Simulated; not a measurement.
# Ca2Ag2, PBE: a self-consistent calculation at fixed positions

Program: an electronic-structure code (development build), plane waves with its own PAW datasets. The cell matches entry 1509163 of the Crystallography Open Database, at 0.991 times its volume per atom.

## Input

Lengths are in Å, energies in eV and positions fractional. Keys for the starting density, mixing and convergence are left out.

```yaml
crystal:
  lattice:
    - [2.02273747, 5.71081892, 0.0]
    - [2.02273747, -5.71081892, 0.0]
    - [0.0, 0.0, -4.63963538]
  atoms:
    - { symbol: Ca, position: [0.1424, 0.8576, 0.75] }
    - { symbol: Ca, position: [0.8576, 0.1424, 0.25] }
    - { symbol: Ag, position: [0.426, 0.574, 0.75] }
    - { symbol: Ag, position: [0.574, 0.426, 0.25] }
kpoints:
  mp_grid: { grid: [5, 5, 4], shift: [0.0, 0.0, 0.5] }
magnetization:
  spin_polarized: false
scf:
  occupations: { method: fermi_dirac, width: 0.1053 }
hamiltonian:
  pseudopotentials: { kind: paw }
  xc: pbe
basis:
  ecutwfc: 420
```

## Result

- Free energy: -18816.2305 eV per cell, -4704.0576 eV per atom (its zero depends on the PAW datasets)
- Energy extrapolated to zero smearing: -18816.1906 eV per cell
- Valence electrons: 58
- k-points at the start of the run: 18
- Spin: not polarised

Electrons near each atom are the smooth valence density's integral over a sphere (radii in Å: Ca 1.40, Ag 1.40). The spheres may overlap, only waves up to 11 Å⁻¹ are summed, and the values aren't ionic charges.

| Atom | Electrons |
|---|---|
| Ca 1 | 8.39 |
| Ca 2 | 8.39 |
| Ag 3 | 18.08 |
| Ag 4 | 18.08 |

Long-wave Fourier components of the smooth valence density, as its integral over the cell times exp(-iG·r), in electrons:

| h k l | d, Å | Re | Im |
|---|---|---|---|
| 1 -1 0 | 5.711 | 16.6 | 0.00 |
| 0 1 0 | 3.813 | -17.8 | 0.00 |
| 1 0 0 | 3.813 | -17.8 | 0.00 |
| 1 -1 1 | 3.601 | -10.3 | 0.00 |
| 1 -1 -1 | 3.601 | 10.3 | 0.00 |
| 0 1 1 | 2.946 | -19.7 | 0.00 |
| 0 1 -1 | 2.946 | 19.7 | 0.00 |
| 1 0 1 | 2.946 | 19.7 | 0.00 |
| 1 0 -1 | 2.946 | -19.7 | 0.00 |
| 2 -2 0 | 2.855 | -16.7 | 0.00 |
| 1 -2 0 | 2.772 | -13.5 | 0.00 |
| 2 -1 0 | 2.772 | -13.5 | 0.00 |
| 2 -2 1 | 2.432 | -23.9 | 0.00 |
| 2 -2 -1 | 2.432 | 23.9 | 0.00 |

This state isn't known to be the ground state.
